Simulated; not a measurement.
# H12Sn4, r2SCAN: a self-consistent calculation at fixed positions

Program: an electronic-structure code (development build), plane waves with its own PAW datasets. The cell is a known structure type with other elements put in, at an estimated volume. It was generated, and needn't be a real material.

## Input

Lengths are in Å, energies in eV and positions fractional. Keys for the starting density, mixing and convergence are left out.

```yaml
crystal:
  lattice:
    - [6.36152, 0.0, 0.0]
    - [0.0, 4.038344, 0.0]
    - [-2.399635, 0.0, 7.482963]
  atoms:
    - { symbol: H, position: [0.33231, 0.24894, 0.21238] }
    - { symbol: H, position: [0.66769, 0.74894, 0.28762] }
    - { symbol: H, position: [0.66769, 0.75106, 0.78762] }
    - { symbol: H, position: [0.33231, 0.25106, 0.71238] }
    - { symbol: H, position: [0.33029, 0.74521, 0.95125] }
    - { symbol: H, position: [0.66971, 0.24521, 0.54875] }
    - { symbol: H, position: [0.66971, 0.25479, 0.04875] }
    - { symbol: H, position: [0.33029, 0.75479, 0.45125] }
    - { symbol: H, position: [0.00099, 0.22956, 0.88136] }
    - { symbol: H, position: [0.99901, 0.72956, 0.61864] }
    - { symbol: H, position: [0.99901, 0.77044, 0.11864] }
    - { symbol: H, position: [0.00099, 0.27044, 0.38136] }
    - { symbol: Sn, position: [0.19793, 0.99784, 0.04907] }
    - { symbol: Sn, position: [0.80207, 0.49784, 0.45093] }
    - { symbol: Sn, position: [0.80207, 0.00216, 0.95093] }
    - { symbol: Sn, position: [0.19793, 0.50216, 0.54907] }
kpoints:
  mp_grid: { grid: [3, 5, 3], shift: [0.5, 0.5, 0.5] }
magnetization:
  spin_polarized: false
scf:
  occupations: { method: fermi_dirac }
  lower_state_search: "off"
hamiltonian:
  pseudopotentials: { kind: paw }
  xc: r2scan
basis:
  ecutwfc: 500
```

## Result

- Free energy: -24329.5634 eV per cell, -1520.5977 eV per atom (its zero depends on the PAW datasets)
- Energy extrapolated to zero smearing: -24329.4808 eV per cell
- Valence electrons: 68
- k-points at the start of the run: 15
- Spin: not polarised

Electrons near each atom are the smooth valence density's integral over a sphere (radii in Å: H 0.66, Sn 1.40). The spheres may overlap, only waves up to 11 Å⁻¹ are summed, and the values aren't ionic charges.

| Atom | Electrons |
|---|---|
| H 1 | 0.66 |
| H 2 | 0.66 |
| H 3 | 0.66 |
| H 4 | 0.66 |
| H 5 | 0.66 |
| H 6 | 0.66 |
| H 7 | 0.66 |
| H 8 | 0.66 |
| H 9 | 0.70 |
| H 10 | 0.70 |
| H 11 | 0.70 |
| H 12 | 0.70 |
| Sn 13 | 12.83 |
| Sn 14 | 12.83 |
| Sn 15 | 12.83 |
| Sn 16 | 12.83 |

Long-wave Fourier components of the smooth valence density, as its integral over the cell times exp(-iG·r), in electrons:

| h k l | d, Å | Re | Im |
|---|---|---|---|
| 1 0 0 | 6.058 | 15.2 | 0.00 |
| 0 0 2 | 3.741 | 31.2 | 0.00 |
| 1 0 -2 | 3.733 | 30.9 | 0.00 |
| 0 1 1 | 3.554 | 35.4 | 0.00 |
| 0 1 -1 | 3.554 | 35.4 | 0.00 |
| 1 1 0 | 3.360 | 0.46 | 0.00 |
| 1 -1 0 | 3.360 | -0.46 | 0.00 |
| 1 1 -1 | 3.280 | 21.1 | 0.00 |
| 1 -1 -1 | 3.280 | 21.1 | 0.00 |
| 2 0 0 | 3.029 | -26.6 | 0.00 |
| 1 1 1 | 2.888 | 0.94 | 0.00 |
| 1 -1 1 | 2.888 | 0.94 | 0.00 |
| 1 0 2 | 2.821 | -8.19 | 0.00 |
| 2 0 -2 | 2.811 | -8.61 | 0.00 |

This state isn't known to be the ground state.
